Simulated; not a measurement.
# CrAsO4, B3LYP: a self-consistent calculation at fixed positions

Program: an electronic-structure code (development build), plane waves with its own PAW datasets. The cell is a known structure type with other elements put in, at an estimated volume. It was generated, and needn't be a real material.

## Input

Lengths are in Å, energies in eV and positions fractional. Keys for the starting density, mixing and convergence are left out.

```yaml
crystal:
  lattice:
    - [-2.448991, 2.448991, 3.318633]
    - [2.448991, -2.448991, 3.318633]
    - [2.448991, 2.448991, -3.318633]
  atoms:
    - { symbol: Cr, position: [0.0, 0.0, 0.0], spin: 3.0 }
    - { symbol: As, position: [0.25, 0.75, 0.5] }
    - { symbol: O, position: [0.389, 0.35, 0.503] }
    - { symbol: O, position: [0.65, 0.153, 0.039] }
    - { symbol: O, position: [0.847, 0.886, 0.497] }
    - { symbol: O, position: [0.114, 0.611, 0.961] }
kpoints:
  mp_grid: { grid: [5, 5, 5], shift: [0, 0, 0] }
magnetization:
  spin_polarized: true
scf:
  occupations: { method: fermi_dirac }
hamiltonian:
  pseudopotentials: { kind: paw }
  xc: b3lyp
basis:
  ecutwfc: 420
```

## Result

- Free energy: -10520.4898 eV per cell, -1753.4150 eV per atom (its zero depends on the PAW datasets)
- Energy extrapolated to zero smearing: -10520.4897 eV per cell
- Valence electrons: 53
- k-points at the start of the run: 21
- Spin: collinear
- Total spin moment of the cell: about 1.0 μB

Electrons near each atom are the smooth valence density's integral over a sphere (radii in Å: Cr 1.40, As 1.40, O 0.95). The spheres may overlap, only waves up to 11 Å⁻¹ are summed, and the values aren't ionic charges. The spin moments are the program's own, from other spheres that don't overlap.

| Atom | Electrons | Spin moment, μB |
|---|---|---|
| Cr 1 | 13.87 | 1.83 |
| As 2 | 13.91 | -0.04 |
| O 3 | 5.54 | -0.28 |
| O 4 | 5.54 | -0.28 |
| O 5 | 5.54 | -0.28 |
| O 6 | 5.54 | -0.28 |

Long-wave Fourier components of the smooth valence density, as its integral over the cell times exp(-iG·r), in electrons:

| h k l | d, Å | Re | Im |
|---|---|---|---|
| 0 1 0 | 3.941 | 10.4 | 9.56 |
| 0 1 -1 | 3.941 | 10.4 | -9.56 |
| 1 0 0 | 3.941 | 10.4 | -9.56 |
| 1 0 -1 | 3.941 | 10.4 | 9.56 |
| 0 0 1 | 3.463 | -0.98 | 0.00 |
| 1 -1 0 | 3.463 | -0.98 | 0.00 |
| 1 1 -1 | 3.319 | 0.99 | 0.00 |
| 1 -1 1 | 2.449 | 1.80 | 0.00 |
| 1 -1 -1 | 2.449 | 1.80 | 0.00 |
| 0 2 -1 | 2.396 | 16.3 | -14.5 |
| 1 1 0 | 2.396 | 16.3 | 14.5 |
| 1 1 -2 | 2.396 | 16.3 | 14.5 |
| 2 0 -1 | 2.396 | 16.3 | -14.5 |
| 0 1 1 | 2.080 | 4.82 | -8.50 |

This state isn't known to be the ground state. A hybrid can settle in a wrong state on a partly filled d or f shell, so these values are doubtful.
